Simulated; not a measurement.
# LiCs2F6Sn, a composed functional: a self-consistent calculation at fixed positions

Program: an electronic-structure code (development build), plane waves with its own PAW datasets. The cell is a known structure type with other elements put in, then strained and with its atoms displaced. It was generated, and needn't be a real material.

## Input

Lengths are in Å, energies in eV and positions fractional. Keys for the starting density, mixing and convergence are left out.

```yaml
crystal:
  lattice:
    - [3.105736, 5.473627, -0.145046]
    - [-2.968443, 5.394361, -0.159998]
    - [0.012169, -0.14334, 5.376859]
  atoms:
    - { symbol: Li, position: [0.954891, 0.027297, 0.482374] }
    - { symbol: Cs, position: [0.352855, 0.322902, 0.255504] }
    - { symbol: Cs, position: [0.664024, 0.724382, 0.780454] }
    - { symbol: F, position: [0.150555, 0.120475, 0.736161] }
    - { symbol: F, position: [0.759635, 0.144289, 0.763899] }
    - { symbol: F, position: [0.131171, 0.772325, 0.786219] }
    - { symbol: F, position: [0.275356, 0.842296, 0.266998] }
    - { symbol: F, position: [0.884705, 0.800777, 0.222129] }
    - { symbol: F, position: [0.879027, 0.28495, 0.237677] }
    - { symbol: Sn, position: [0.99336, 0.993877, 0.036016] }
kpoints:
  mp_grid: { grid: [4, 4, 4], shift: [0.0, 0.5, 0.5] }
magnetization:
  spin_polarized: false
scf:
  occupations: { method: fermi_dirac }
  lower_state_search: "off"
hamiltonian:
  pseudopotentials: { kind: paw }
  xc: { exchange: rpbe, correlation: pbe }
basis:
  ecutwfc: 420
```

## Result

- Free energy: -22465.5843 eV per cell, -2246.5584 eV per atom (its zero depends on the PAW datasets)
- Energy extrapolated to zero smearing: -22465.5414 eV per cell
- Valence electrons: 77
- k-points at the start of the run: 32
- Spin: not polarised

Electrons near each atom are the smooth valence density's integral over a sphere (radii in Å: Li 1.40, Cs 1.40, F 0.96, Sn 1.40). The spheres may overlap, only waves up to 11 Å⁻¹ are summed, and the values aren't ionic charges.

| Atom | Electrons |
|---|---|
| Li 1 | 3.72 |
| Cs 2 | 6.73 |
| Cs 3 | 6.74 |
| F 4 | 6.72 |
| F 5 | 6.82 |
| F 6 | 6.89 |
| F 7 | 6.78 |
| F 8 | 6.77 |
| F 9 | 6.81 |
| Sn 10 | 13.78 |

Long-wave Fourier components of the smooth valence density, as its integral over the cell times exp(-iG·r), in electrons:

| h k l | d, Å | Re | Im |
|---|---|---|---|
| 1 1 0 | 5.427 | 21.7 | -0.48 |
| 0 0 1 | 5.371 | 12.0 | -2.87 |
| 1 0 0 | 5.359 | 24.1 | 0.28 |
| 0 1 0 | 5.242 | 23.8 | 2.64 |
| 1 1 -1 | 3.926 | 5.11 | 2.50 |
| 1 0 -1 | 3.836 | 10.5 | 4.26 |
| 0 1 -1 | 3.812 | 7.42 | -1.03 |
| 1 0 1 | 3.752 | 7.27 | 0.44 |
| 1 1 1 | 3.717 | 9.76 | 2.65 |
| 0 1 1 | 3.694 | 7.08 | 6.86 |
| 2 1 0 | 3.144 | 9.86 | -1.56 |
| 1 2 0 | 3.073 | 8.64 | -2.21 |
| 1 -1 0 | 3.036 | 8.66 | -2.19 |
| 2 1 -1 | 2.768 | 10.1 | 1.77 |

This state isn't known to be the ground state.
